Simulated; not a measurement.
# VF6Cs2Tl, a composed functional: a self-consistent calculation at fixed positions

Program: an electronic-structure code (development build), plane waves with its own PAW datasets. The cell matches entry 1534151 of the Crystallography Open Database, at 1.037 times its volume per atom.

## Input

Lengths are in Å, energies in eV and positions fractional. Keys for the starting density, mixing and convergence are left out.

```yaml
crystal:
  lattice:
    - [0.0, 4.67376666, 4.67376666]
    - [4.67376666, 0.0, 4.67376666]
    - [4.67376666, 4.67376666, 0.0]
  atoms:
    - { symbol: V, position: [0.0, 0.0, 0.0] }
    - { symbol: F, position: [0.79, 0.21, 0.21] }
    - { symbol: F, position: [0.21, 0.79, 0.21] }
    - { symbol: F, position: [0.21, 0.79, 0.79] }
    - { symbol: F, position: [0.79, 0.21, 0.79] }
    - { symbol: F, position: [0.21, 0.21, 0.79] }
    - { symbol: F, position: [0.79, 0.79, 0.21] }
    - { symbol: Cs, position: [0.25, 0.25, 0.25] }
    - { symbol: Cs, position: [0.75, 0.75, 0.75] }
    - { symbol: Tl, position: [0.5, 0.5, 0.5] }
kpoints:
  mp_grid: { grid: [4, 4, 4], shift: [0.0, 0.0, 0.0] }
magnetization:
  spin_polarized: false
scf:
  occupations: { method: fermi_dirac, width: 0.0347 }
  lower_state_search: "off"
hamiltonian:
  pseudopotentials: { kind: paw }
  xc: { exchange: { b88: 0.38, pbe: 0.62 }, correlation: pbe }
basis:
  ecutwfc: 420
```

## Result

- Free energy: -30596.7470 eV per cell, -3059.6747 eV per atom (its zero depends on the PAW datasets)
- Energy extrapolated to zero smearing: -30596.6841 eV per cell
- Valence electrons: 86
- k-points at the start of the run: 8
- Spin: not polarised

Electrons near each atom are the smooth valence density's integral over a sphere (radii in Å: V 1.40, F 0.96, Cs 1.40, Tl 1.40). The spheres may overlap, only waves up to 11 Å⁻¹ are summed, and the values aren't ionic charges.

| Atom | Electrons |
|---|---|
| V 1 | 12.81 |
| F 2 | 6.70 |
| F 3 | 6.70 |
| F 4 | 6.70 |
| F 5 | 6.70 |
| F 6 | 6.70 |
| F 7 | 6.70 |
| Cs 8 | 6.69 |
| Cs 9 | 6.69 |
| Tl 10 | 11.14 |

Long-wave Fourier components of the smooth valence density, as its integral over the cell times exp(-iG·r), in electrons:

| h k l | d, Å | Re | Im |
|---|---|---|---|
| 0 0 1 | 5.397 | 10.4 | 0.00 |
| 0 1 0 | 5.397 | 10.4 | 0.00 |
| 1 0 0 | 5.397 | 10.4 | 0.00 |
| 1 1 1 | 5.397 | 10.4 | 0.00 |
| 0 1 1 | 4.674 | 23.5 | 0.00 |
| 1 0 1 | 4.674 | 23.5 | 0.00 |
| 1 1 0 | 4.674 | 23.5 | 0.00 |
| 0 1 -1 | 3.305 | 14.8 | 0.00 |
| 1 0 -1 | 3.305 | 14.8 | 0.00 |
| 1 1 2 | 3.305 | 14.8 | 0.00 |
| 1 -1 0 | 3.305 | 14.8 | 0.00 |
| 1 2 1 | 3.305 | 14.8 | 0.00 |
| 2 1 1 | 3.305 | 14.8 | 0.00 |
| 0 1 2 | 2.818 | -0.65 | 0.00 |

This state isn't known to be the ground state.
